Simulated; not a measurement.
# H6Tl4Ge2, PBE: a self-consistent calculation at fixed positions

Program: an electronic-structure code (development build), plane waves with its own PAW datasets. The cell is a known structure type with other elements put in, then strained and with its atoms displaced. It was generated, and needn't be a real material.

## Input

Lengths are in Å, energies in eV and positions fractional. Keys for the starting density, mixing and convergence are left out.

```yaml
crystal:
  lattice:
    - [0.018436, 3.099221, -0.060874]
    - [10.012018, -1.494222, -0.026017]
    - [0.48852, 0.119404, -6.473458]
  atoms:
    - { symbol: H, position: [0.093179, 0.166174, 0.988059] }
    - { symbol: H, position: [0.954616, 0.829394, 0.013315] }
    - { symbol: Tl, position: [0.528786, 0.028619, 0.756289] }
    - { symbol: Tl, position: [0.489198, 0.99255, 0.263469] }
    - { symbol: Tl, position: [0.355034, 0.678344, 0.780988] }
    - { symbol: Tl, position: [0.676726, 0.332469, 0.201631] }
    - { symbol: Ge, position: [0.157284, 0.303886, 0.712248] }
    - { symbol: Ge, position: [0.859982, 0.697263, 0.26787] }
    - { symbol: H, position: [0.105818, 0.185487, 0.475828] }
    - { symbol: H, position: [0.915265, 0.811743, 0.528666] }
    - { symbol: H, position: [0.723684, 0.429891, 0.71471] }
    - { symbol: H, position: [0.295436, 0.568285, 0.293098] }
kpoints:
  mp_grid: { grid: [6, 2, 3], shift: [0.0, 0.5, 0.5] }
magnetization:
  spin_polarized: false
scf:
  occupations: { method: fermi_dirac, width: 0.0509 }
  lower_state_search: "off"
hamiltonian:
  pseudopotentials: { kind: paw }
  xc: pbe
basis:
  ecutwfc: 420
```

## Result

- Free energy: -54455.2153 eV per cell, -4537.9346 eV per atom (its zero depends on the PAW datasets)
- Energy extrapolated to zero smearing: -54455.1915 eV per cell
- Valence electrons: 86
- k-points at the start of the run: 18
- Spin: not polarised

Electrons near each atom are the smooth valence density's integral over a sphere (radii in Å: H 0.66, Tl 1.40, Ge 1.40). The spheres may overlap, only waves up to 11 Å⁻¹ are summed, and the values aren't ionic charges.

| Atom | Electrons |
|---|---|
| H 1 | 0.55 |
| H 2 | 0.55 |
| Tl 3 | 11.27 |
| Tl 4 | 11.23 |
| Tl 5 | 11.22 |
| Tl 6 | 11.23 |
| Ge 7 | 12.66 |
| Ge 8 | 12.64 |
| H 9 | 0.56 |
| H 10 | 0.54 |
| H 11 | 0.56 |
| H 12 | 0.56 |

Long-wave Fourier components of the smooth valence density, as its integral over the cell times exp(-iG·r), in electrons:

| h k l | d, Å | Re | Im |
|---|---|---|---|
| 0 1 0 | 9.988 | 3.93 | -1.18 |
| 0 0 1 | 6.467 | 0.16 | 0.09 |
| 0 1 1 | 5.640 | 6.67 | 0.74 |
| 0 1 -1 | 5.239 | -8.54 | 0.04 |
| 0 2 0 | 4.994 | -11.6 | -1.72 |
| 0 2 1 | 4.116 | 3.65 | -1.45 |
| 0 2 -1 | 3.807 | -2.78 | 1.18 |
| 0 3 0 | 3.329 | 43.1 | -4.68 |
| 0 0 2 | 3.233 | -44.9 | -1.90 |
| 0 1 2 | 3.152 | -12.0 | 2.63 |
| 1 0 0 | 3.065 | -7.72 | 0.66 |
| 0 3 1 | 3.062 | -2.47 | -2.09 |
| 1 -1 0 | 3.057 | -8.13 | -0.48 |
| 0 1 -2 | 3.006 | 11.8 | -3.88 |

This state isn't known to be the ground state.
